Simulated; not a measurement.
# Cl8Pa2, RPBE: a self-consistent calculation at fixed positions

Program: an electronic-structure code (development build), plane waves with its own PAW datasets. The cell is a known structure type with other elements put in, then strained and with its atoms displaced. It was generated, and needn't be a real material.

## Input

Lengths are in Å, energies in eV and positions fractional. Keys for the starting density, mixing and convergence are left out.

```yaml
crystal:
  lattice:
    - [-4.18433, 4.203851, 3.910839]
    - [4.236265, -4.132724, 3.889554]
    - [4.374706, 4.3231, -3.831962]
  atoms:
    - { symbol: Cl, position: [0.393263, 0.817924, 0.539027] }
    - { symbol: Cl, position: [0.858104, 0.763871, 0.503479] }
    - { symbol: Cl, position: [0.777718, 0.829938, 0.968715] }
    - { symbol: Cl, position: [0.87945, 0.379362, 0.060636] }
    - { symbol: Cl, position: [0.571774, 0.107431, 0.379691] }
    - { symbol: Cl, position: [0.198097, 0.593091, 0.926231] }
    - { symbol: Cl, position: [0.22827, 0.231076, 0.092584] }
    - { symbol: Cl, position: [0.257996, 0.306231, 0.549467] }
    - { symbol: Pa, position: [0.106371, 0.881504, 0.262146] }
    - { symbol: Pa, position: [0.868135, 0.1153, 0.763481] }
kpoints:
  mp_grid: { grid: [3, 3, 3], shift: [0.5, 0.5, 0.5] }
magnetization:
  spin_polarized: false
scf:
  occupations: { method: fermi_dirac }
  lower_state_search: "off"
hamiltonian:
  pseudopotentials: { kind: paw }
  xc: rpbe
basis:
  ecutwfc: 420
```

## Result

- Free energy: -36014.6299 eV per cell, -3601.4630 eV per atom (its zero depends on the PAW datasets)
- Energy extrapolated to zero smearing: -36014.3444 eV per cell
- Valence electrons: 82
- k-points at the start of the run: 14
- Spin: not polarised

Electrons near each atom are the smooth valence density's integral over a sphere (radii in Å: Cl 1.28, Pa 1.40). The spheres may overlap, only waves up to 11 Å⁻¹ are summed, and the values aren't ionic charges.

| Atom | Electrons |
|---|---|
| Cl 1 | 6.31 |
| Cl 2 | 6.27 |
| Cl 3 | 6.36 |
| Cl 4 | 6.40 |
| Cl 5 | 6.27 |
| Cl 6 | 6.22 |
| Cl 7 | 6.30 |
| Cl 8 | 6.22 |
| Pa 9 | 9.68 |
| Pa 10 | 9.77 |

Long-wave Fourier components of the smooth valence density, as its integral over the cell times exp(-iG·r), in electrons:

| h k l | d, Å | Re | Im |
|---|---|---|---|
| 0 0 1 | 6.192 | 0.00 | -2.34 |
| 1 -1 0 | 5.924 | 2.04 | 5.63 |
| 0 1 0 | 5.815 | 13.8 | 0.57 |
| 1 0 0 | 5.805 | 15.1 | -3.06 |
| 1 0 -1 | 5.742 | 20.7 | 2.66 |
| 0 1 -1 | 5.702 | -12.1 | -1.20 |
| 1 -1 -1 | 4.302 | 17.8 | 4.68 |
| 1 -1 1 | 4.260 | -18.2 | 6.64 |
| 1 1 -1 | 3.900 | 3.33 | -4.66 |
| 0 1 1 | 3.524 | -5.61 | -6.08 |
| 1 0 1 | 3.510 | 3.85 | 2.85 |
| 1 0 -2 | 3.468 | 0.55 | 0.90 |
| 0 1 -2 | 3.448 | -3.32 | 0.74 |
| 1 -2 0 | 3.401 | -3.11 | -1.67 |

This state isn't known to be the ground state.
